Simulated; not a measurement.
# O8H4Cu4, PBE +U: a self-consistent calculation at fixed positions

Program: an electronic-structure code (development build), plane waves with its own PAW datasets. The cell is a known structure type with other elements put in, at an estimated volume. It was generated, and needn't be a real material.

## Input

Lengths are in Å, energies in eV and positions fractional. Keys for the starting density, mixing and convergence are left out.

```yaml
crystal:
  lattice:
    - [4.94007164, 0.0, 3.0037823]
    - [0.0, 4.39162575, 0.0]
    - [4.94007164, 0.0, -3.0037823]
  atoms:
    - { symbol: O, position: [0.308, 0.991, 0.308] }
    - { symbol: O, position: [0.808, 0.991, 0.808] }
    - { symbol: O, position: [0.308, 0.009, 0.808] }
    - { symbol: O, position: [0.808, 0.009, 0.308] }
    - { symbol: H, position: [0.246, 0.178, 0.246] }
    - { symbol: H, position: [0.746, 0.178, 0.746] }
    - { symbol: H, position: [0.246, 0.822, 0.746] }
    - { symbol: H, position: [0.746, 0.822, 0.246] }
    - { symbol: Cu, position: [0.0, 0.25, 0.0], spin: 1.0 }
    - { symbol: Cu, position: [0.5, 0.25, 0.5], spin: 1.0 }
    - { symbol: Cu, position: [0.0, 0.75, 0.5], spin: 1.0 }
    - { symbol: Cu, position: [0.5, 0.75, 0.0], spin: 1.0 }
    - { symbol: O, position: [0.153, 0.486, 0.153] }
    - { symbol: O, position: [0.653, 0.486, 0.653] }
    - { symbol: O, position: [0.153, 0.514, 0.653] }
    - { symbol: O, position: [0.653, 0.514, 0.153] }
kpoints:
  mp_grid: { grid: [4, 4, 4], shift: [0.5, 0.0, 0.5] }
magnetization:
  spin_polarized: true
scf:
  occupations: { method: fermi_dirac }
hamiltonian:
  pseudopotentials: { kind: paw }
  xc: pbe
  hubbard:
    projectors: all-electron-ortho-atomic
    sites: [{ species: Cu, l: d, u_eff: 3.58 }]
basis:
  ecutwfc: 420
```

## Result

- Free energy: -31087.6537 eV per cell, -1942.9784 eV per atom (its zero depends on the PAW datasets)
- Energy extrapolated to zero smearing: -31087.5867 eV per cell
- Valence electrons: 128
- k-points at the start of the run: 32 (the crystal's symmetry wasn't imposed)
- Spin: collinear
- Total spin moment of the cell: about 0.0 μB

Electrons near each atom are the smooth valence density's integral over a sphere (radii in Å: O 0.95, H 0.66, Cu 1.40). The spheres may overlap, only waves up to 11 Å⁻¹ are summed, and the values aren't ionic charges. The spin moments are the program's own, from other spheres that don't overlap.

| Atom | Electrons | Spin moment, μB |
|---|---|---|
| O 1 | 5.80 | 0.06 |
| O 2 | 5.80 | 0.06 |
| O 3 | 5.80 | -0.06 |
| O 4 | 5.80 | -0.06 |
| H 5 | 0.95 | 0.00 |
| H 6 | 0.95 | 0.00 |
| H 7 | 0.95 | 0.00 |
| H 8 | 0.95 | 0.00 |
| Cu 9 | 19.27 | -0.64 |
| Cu 10 | 19.27 | -0.64 |
| Cu 11 | 19.27 | 0.64 |
| Cu 12 | 19.27 | 0.64 |
| O 13 | 5.56 | 0.11 |
| O 14 | 5.56 | 0.11 |
| O 15 | 5.56 | -0.11 |
| O 16 | 5.56 | -0.11 |

Long-wave Fourier components of the smooth valence density, as its integral over the cell times exp(-iG·r), in electrons:

| h k l | d, Å | Re | Im |
|---|---|---|---|
| 0 1 0 | 4.392 | 1.20 | 0.00 |
| 1 1 1 | 3.282 | -2.29 | -57.8 |
| 1 -1 1 | 3.282 | 2.29 | 57.8 |
| 0 0 2 | 2.567 | 34.4 | -4.34 |
| 2 0 0 | 2.567 | 34.4 | -4.34 |
| 1 1 -1 | 2.479 | 0.00 | -54.3 |
| 1 -1 -1 | 2.479 | 0.00 | 54.3 |
| 2 0 2 | 2.470 | 44.0 | -5.25 |
| 0 1 2 | 2.216 | -6.25 | 21.7 |
| 0 1 -2 | 2.216 | -6.25 | -21.7 |
| 2 1 0 | 2.216 | -6.25 | 21.7 |
| 2 -1 0 | 2.216 | -6.25 | 21.7 |
| 0 2 0 | 2.196 | -22.7 | 0.00 |
| 2 1 2 | 2.153 | 12.1 | -21.5 |

This state isn't known to be the ground state.
